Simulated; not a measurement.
# YH2, a composed functional: a self-consistent calculation at fixed positions

Program: an electronic-structure code (development build), plane waves with its own PAW datasets. The cell is a known structure type with other elements put in, at an estimated volume. It was generated, and needn't be a real material.

## Input

Lengths are in Å, energies in eV and positions fractional. Keys for the starting density, mixing and convergence are left out.

```yaml
crystal:
  lattice:
    - [0.0, 2.636955, 2.636955]
    - [2.636955, 0.0, 2.636955]
    - [2.636955, 2.636955, 0.0]
  atoms:
    - { symbol: "Y", position: [0.0, 0.0, 0.0] }
    - { symbol: H, position: [0.25, 0.25, 0.25] }
    - { symbol: H, position: [0.75, 0.75, 0.75] }
kpoints:
  mp_grid: { grid: [6, 6, 6], shift: [0.0, 0.0, 0.0] }
magnetization:
  spin_polarized: false
scf:
  occupations: { method: fermi_dirac, width: 0.067 }
  lower_state_search: "off"
hamiltonian:
  pseudopotentials: { kind: paw }
  xc: { exchange: r2scan, correlation: pbe }
basis:
  ecutwfc: 500
```

## Result

- Free energy: -3893.8627 eV per cell, -1297.9542 eV per atom (its zero depends on the PAW datasets)
- Energy extrapolated to zero smearing: -3893.8592 eV per cell
- Valence electrons: 13
- k-points at the start of the run: 16
- Spin: not polarised

Electrons near each atom are the smooth valence density's integral over a sphere (radii in Å: Y 1.40, H 0.66). The spheres may overlap, only waves up to 11 Å⁻¹ are summed, and the values aren't ionic charges.

| Atom | Electrons |
|---|---|
| Y 1 | 8.80 |
| H 2 | 0.69 |
| H 3 | 0.69 |

Long-wave Fourier components of the smooth valence density, as its integral over the cell times exp(-iG·r), in electrons:

| h k l | d, Å | Re | Im |
|---|---|---|---|
| 0 0 1 | 3.045 | 5.26 | 0.00 |
| 0 1 0 | 3.045 | 5.26 | 0.00 |
| 1 0 0 | 3.045 | 5.26 | 0.00 |
| 1 1 1 | 3.045 | 5.26 | 0.00 |
| 0 1 1 | 2.637 | 3.11 | 0.00 |
| 1 0 1 | 2.637 | 3.11 | 0.00 |
| 1 1 0 | 2.637 | 3.11 | 0.00 |
| 0 1 -1 | 1.865 | 3.35 | 0.00 |
| 1 0 -1 | 1.865 | 3.35 | 0.00 |
| 1 1 2 | 1.865 | 3.35 | 0.00 |
| 1 -1 0 | 1.865 | 3.35 | 0.00 |
| 1 2 1 | 1.865 | 3.35 | 0.00 |
| 2 1 1 | 1.865 | 3.35 | 0.00 |
| 0 1 2 | 1.590 | 1.55 | 0.00 |

This state isn't known to be the ground state.
